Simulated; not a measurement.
# CaNi2Si4, r2SCAN: a self-consistent calculation at fixed positions

Program: an electronic-structure code (development build), plane waves with its own PAW datasets. The cell is a crystal's, with a point defect. It was generated, and needn't be a real material.

## Input

Lengths are in Å, energies in eV and positions fractional. Keys for the starting density, mixing and convergence are left out.

```yaml
crystal:
  lattice:
    - [4.072967, -0.007961, -0.002589]
    - [2.04665, -5.208986, 0.058082]
    - [0.00444, 0.079741, -6.937022]
  atoms:
    - { symbol: Ca, position: [0.560619, 0.88437, 0.747434] }
    - { symbol: Ni, position: [0.288549, 0.438509, 0.739121] }
    - { symbol: Ni, position: [0.71656, 0.567701, 0.250989] }
    - { symbol: Si, position: [0.173005, 0.675772, 0.427234] }
    - { symbol: Si, position: [0.819383, 0.337508, 0.948485] }
    - { symbol: Si, position: [0.815643, 0.320394, 0.557231] }
    - { symbol: Si, position: [0.176273, 0.668042, 0.060482] }
kpoints:
  mp_grid: { grid: [5, 4, 3], shift: [0.5, 0.0, 0.0] }
magnetization:
  spin_polarized: false
scf:
  occupations: { method: fermi_dirac }
  lower_state_search: "off"
hamiltonian:
  pseudopotentials: { kind: paw }
  xc: r2scan
basis:
  ecutwfc: 500
```

## Result

- Free energy: -16068.9806 eV per cell, -2295.5687 eV per atom (its zero depends on the PAW datasets)
- Energy extrapolated to zero smearing: -16068.9327 eV per cell
- Valence electrons: 62
- k-points at the start of the run: 31
- Spin: not polarised

Electrons near each atom are the smooth valence density's integral over a sphere (radii in Å: Ca 1.40, Ni 1.38, Si 1.40). The spheres may overlap, only waves up to 11 Å⁻¹ are summed, and the values aren't ionic charges.

| Atom | Electrons |
|---|---|
| Ca 1 | 8.41 |
| Ni 2 | 17.81 |
| Ni 3 | 17.77 |
| Si 4 | 3.20 |
| Si 5 | 3.15 |
| Si 6 | 3.15 |
| Si 7 | 3.20 |

Long-wave Fourier components of the smooth valence density, as its integral over the cell times exp(-iG·r), in electrons:

| h k l | d, Å | Re | Im |
|---|---|---|---|
| 0 0 1 | 6.936 | -1.28 | 8.10 |
| 0 1 0 | 5.204 | -28.9 | 5.73 |
| 0 1 -1 | 4.209 | -9.51 | -4.72 |
| 0 1 1 | 4.117 | 10.8 | 5.38 |
| 1 1 0 | 3.798 | -7.43 | -1.93 |
| 1 0 0 | 3.788 | -9.84 | 2.62 |
| 0 0 2 | 3.468 | -31.0 | -1.95 |
| 1 1 -1 | 3.341 | 24.6 | 3.79 |
| 1 0 1 | 3.338 | 24.2 | -5.37 |
| 1 1 1 | 3.321 | -24.3 | -5.60 |
| 1 0 -1 | 3.311 | -23.4 | 6.90 |
| 0 1 -2 | 2.917 | 20.1 | -5.61 |
| 0 1 2 | 2.856 | 18.3 | -2.78 |
| 1 2 0 | 2.646 | 9.15 | -5.11 |

This state isn't known to be the ground state.
